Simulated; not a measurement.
# YF6Cr, r2SCAN: a self-consistent calculation at fixed positions

Program: an electronic-structure code (development build), plane waves with its own PAW datasets. The cell is a known structure type with other elements put in, then strained and with its atoms displaced. It was generated, and needn't be a real material.

## Input

Lengths are in Å, energies in eV and positions fractional. Keys for the starting density, mixing and convergence are left out.

```yaml
crystal:
  lattice:
    - [3.511095, 2.036127, 2.275148]
    - [-3.503128, 2.027674, 2.270353]
    - [-0.003337, -4.058558, 2.268046]
  atoms:
    - { symbol: "Y", position: [0.491765, 0.500324, 0.508224] }
    - { symbol: F, position: [0.26392, 0.89135, 0.258808] }
    - { symbol: F, position: [0.26128, 0.271466, 0.893677] }
    - { symbol: F, position: [0.891654, 0.269517, 0.263652] }
    - { symbol: F, position: [0.748144, 0.115806, 0.7255] }
    - { symbol: F, position: [0.112296, 0.748792, 0.740368] }
    - { symbol: F, position: [0.745824, 0.727025, 0.113139] }
    - { symbol: Cr, position: [0.997849, 0.00841, 0.997515] }
kpoints:
  mp_grid: { grid: [4, 4, 4], shift: [0.5, 0.0, 0.5] }
magnetization:
  spin_polarized: true
scf:
  occupations: { method: gaussian, width: 0.0411 }
hamiltonian:
  pseudopotentials: { kind: paw }
  xc: r2scan
total_charge: 1
basis:
  ecutwfc: 500
```

## Result

- Free energy: -12117.2704 eV per cell, -1514.6588 eV per atom (its zero depends on the PAW datasets)
- Energy extrapolated to zero smearing: -12117.2704 eV per cell
- Valence electrons: 66
- k-points at the start of the run: 32
- Spin: collinear
- Total spin moment of the cell: about 2.0 μB

Electrons near each atom are the smooth valence density's integral over a sphere (radii in Å: Y 1.40, F 0.96, Cr 1.40). The spheres may overlap, only waves up to 11 Å⁻¹ are summed, and the values aren't ionic charges. The spin moments are the program's own, from other spheres that don't overlap.

| Atom | Electrons | Spin moment, μB |
|---|---|---|
| Y 1 | 8.21 | 0.00 |
| F 2 | 6.74 | 0.01 |
| F 3 | 6.77 | 0.03 |
| F 4 | 6.74 | 0.00 |
| F 5 | 6.76 | 0.01 |
| F 6 | 6.75 | 0.00 |
| F 7 | 6.74 | 0.03 |
| Cr 8 | 15.83 | 1.56 |

Long-wave Fourier components of the smooth valence density, as its integral over the cell times exp(-iG·r), in electrons:

| h k l | d, Å | Re | Im |
|---|---|---|---|
| 1 0 0 | 4.543 | 12.5 | -0.31 |
| 0 0 1 | 4.537 | 11.6 | 0.26 |
| 0 1 0 | 4.532 | 11.0 | -0.72 |
| 1 0 -1 | 3.518 | 11.3 | -0.42 |
| 0 1 -1 | 3.510 | 10.2 | -0.51 |
| 1 -1 0 | 3.507 | 11.3 | 0.41 |
| 1 1 0 | 2.975 | 16.3 | -0.76 |
| 1 0 1 | 2.972 | 16.1 | -0.29 |
| 0 1 1 | 2.970 | 15.2 | 0.21 |
| 1 1 -1 | 2.782 | 12.8 | -2.28 |
| 1 -1 -1 | 2.776 | 13.9 | -1.05 |
| 1 -1 1 | 2.774 | 12.6 | 0.38 |
| 2 0 0 | 2.271 | -5.35 | 1.61 |
| 1 1 1 | 2.271 | -19.6 | 0.86 |

This state isn't known to be the ground state.
